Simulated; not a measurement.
# Te10Hf2, r2SCAN: a self-consistent calculation at fixed positions

Program: an electronic-structure code (development build), plane waves with its own PAW datasets. The cell is a crystal's, with a point defect. It was generated, and needn't be a real material.

## Input

Lengths are in Å, energies in eV and positions fractional. Keys for the starting density, mixing and convergence are left out.

```yaml
crystal:
  lattice:
    - [3.976049, 0.042268, 0.004194]
    - [1.91096, -7.369762, 0.059569]
    - [-0.014489, 0.1089, -13.643425]
  atoms:
    - { symbol: Te, position: [0.685381, 0.657566, 0.754195] }
    - { symbol: Te, position: [0.370861, 0.332625, 0.240793] }
    - { symbol: Te, position: [0.158428, 0.591288, 0.548358] }
    - { symbol: Te, position: [0.884107, 0.426204, 0.067912] }
    - { symbol: Te, position: [0.853159, 0.379016, 0.44061] }
    - { symbol: Hf, position: [0.161274, 0.582767, 0.956245] }
    - { symbol: Hf, position: [0.354513, 0.367522, 0.768921] }
    - { symbol: Te, position: [0.712149, 0.610309, 0.255742] }
    - { symbol: Te, position: [0.931978, 0.167257, 0.845065] }
    - { symbol: Te, position: [0.045564, 0.899465, 0.324795] }
    - { symbol: Te, position: [0.074808, 0.872547, 0.124555] }
    - { symbol: Te, position: [0.843477, 0.176896, 0.641457] }
kpoints:
  mp_grid: { grid: [5, 3, 2], shift: [0.5, 0.0, 0.0] }
magnetization:
  spin_polarized: false
scf:
  occupations: { method: fermi_dirac }
  lower_state_search: "off"
hamiltonian:
  pseudopotentials: { kind: paw }
  xc: r2scan
basis:
  ecutwfc: 500
```

## Result

- Free energy: -101412.1454 eV per cell, -8451.0121 eV per atom (its zero depends on the PAW datasets)
- Energy extrapolated to zero smearing: -101412.0495 eV per cell
- Valence electrons: 212
- k-points at the start of the run: 16
- Spin: not polarised

Electrons near each atom are the smooth valence density's integral over a sphere (radii in Å: Te 1.40, Hf 1.40). The spheres may overlap, only waves up to 11 Å⁻¹ are summed, and the values aren't ionic charges.

| Atom | Electrons |
|---|---|
| Te 1 | 14.13 |
| Te 2 | 14.11 |
| Te 3 | 14.04 |
| Te 4 | 14.43 |
| Te 5 | 14.03 |
| Hf 6 | 23.99 |
| Hf 7 | 24.09 |
| Te 8 | 14.04 |
| Te 9 | 14.26 |
| Te 10 | 14.04 |
| Te 11 | 14.07 |
| Te 12 | 14.16 |

Long-wave Fourier components of the smooth valence density, as the integral over the cell of the density times exp(-iG·r), in electrons:

| h k l | d, Å | Re | Im |
|---|---|---|---|
| 0 0 1 | 13.642 | 16.0 | 9.33 |
| 0 1 0 | 7.389 | -63.1 | -12.3 |
| 0 0 2 | 6.821 | -30.2 | 5.36 |
| 0 1 -1 | 6.541 | -35.7 | 21.1 |
| 0 1 1 | 6.455 | 14.3 | -3.46 |
| 0 1 -2 | 5.052 | -15.2 | 20.4 |
| 0 1 2 | 4.973 | -7.88 | 9.11 |
| 0 0 3 | 4.547 | -1.71 | -4.23 |
| 0 1 -3 | 3.900 | 16.5 | 12.2 |
| 1 0 0 | 3.859 | 42.1 | -6.72 |
| 0 1 3 | 3.846 | -11.6 | 13.9 |
| 1 1 0 | 3.819 | 19.7 | 19.8 |
| 1 0 1 | 3.715 | 11.8 | -27.0 |
| 1 0 -1 | 3.712 | 3.54 | -5.65 |

This state isn't known to be the ground state.
